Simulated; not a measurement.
# Au3RbSe2, r2SCAN: a self-consistent calculation at fixed positions

Program: an electronic-structure code (development build), plane waves with its own PAW datasets. The cell matches entry 1510509 of the Crystallography Open Database, at 0.976 times its volume per atom.

## Input

Lengths are in Å, energies in eV and positions fractional. Keys for the starting density, mixing and convergence are left out.

```yaml
crystal:
  lattice:
    - [6.061954, 0.0, 0.0]
    - [-3.030977, 5.249809, 0.0]
    - [0.0, 0.0, 5.181225]
  atoms:
    - { symbol: Au, position: [0.5, 0.0, 0.0] }
    - { symbol: Au, position: [0.0, 0.5, 0.0] }
    - { symbol: Au, position: [0.5, 0.5, 0.0] }
    - { symbol: Rb, position: [0.0, 0.0, 0.5] }
    - { symbol: Se, position: [0.6667, 0.3333, 0.325] }
    - { symbol: Se, position: [0.3333, 0.6667, 0.675] }
kpoints:
  mp_grid: { grid: [4, 4, 4], shift: [0.0, 0.0, 0.5] }
magnetization:
  spin_polarized: false
scf:
  occupations: { method: gaussian, width: 0.246 }
  lower_state_search: "off"
hamiltonian:
  pseudopotentials: { kind: paw }
  xc: r2scan
basis:
  ecutwfc: 500
```

## Result

- Free energy: -53727.6711 eV per cell, -8954.6119 eV per atom (its zero depends on the PAW datasets)
- Energy extrapolated to zero smearing: -53727.6711 eV per cell
- Valence electrons: 98
- k-points at the start of the run: 20
- Spin: not polarised

Electrons near each atom are the smooth valence density's integral over a sphere (radii in Å: Au 1.40, Rb 1.40, Se 1.40). The spheres may overlap, only waves up to 11 Å⁻¹ are summed, and the values aren't ionic charges.

| Atom | Electrons |
|---|---|
| Au 1 | 17.95 |
| Au 2 | 17.95 |
| Au 3 | 17.95 |
| Rb 4 | 7.46 |
| Se 5 | 15.28 |
| Se 6 | 15.28 |

Long-wave Fourier components of the smooth valence density, as its integral over the cell times exp(-iG·r), in electrons:

| h k l | d, Å | Re | Im |
|---|---|---|---|
| 0 1 0 | 5.250 | -23.4 | 0.00 |
| 1 0 0 | 5.250 | -23.4 | 0.00 |
| 1 -1 0 | 5.250 | -23.4 | 0.00 |
| 0 0 1 | 5.181 | 28.8 | 0.00 |
| 0 1 1 | 3.688 | -32.1 | 0.00 |
| 0 1 -1 | 3.688 | 5.49 | 0.00 |
| 1 0 1 | 3.688 | 5.49 | 0.00 |
| 1 0 -1 | 3.688 | -32.1 | 0.00 |
| 1 -1 1 | 3.688 | -32.1 | 0.00 |
| 1 -1 -1 | 3.688 | 5.49 | 0.00 |
| 1 1 0 | 3.031 | 14.1 | 0.00 |
| 1 -2 0 | 3.031 | 14.1 | 0.00 |
| 2 -1 0 | 3.031 | 14.1 | 0.00 |
| 0 2 0 | 2.625 | 24.4 | 0.00 |

This state isn't known to be the ground state.
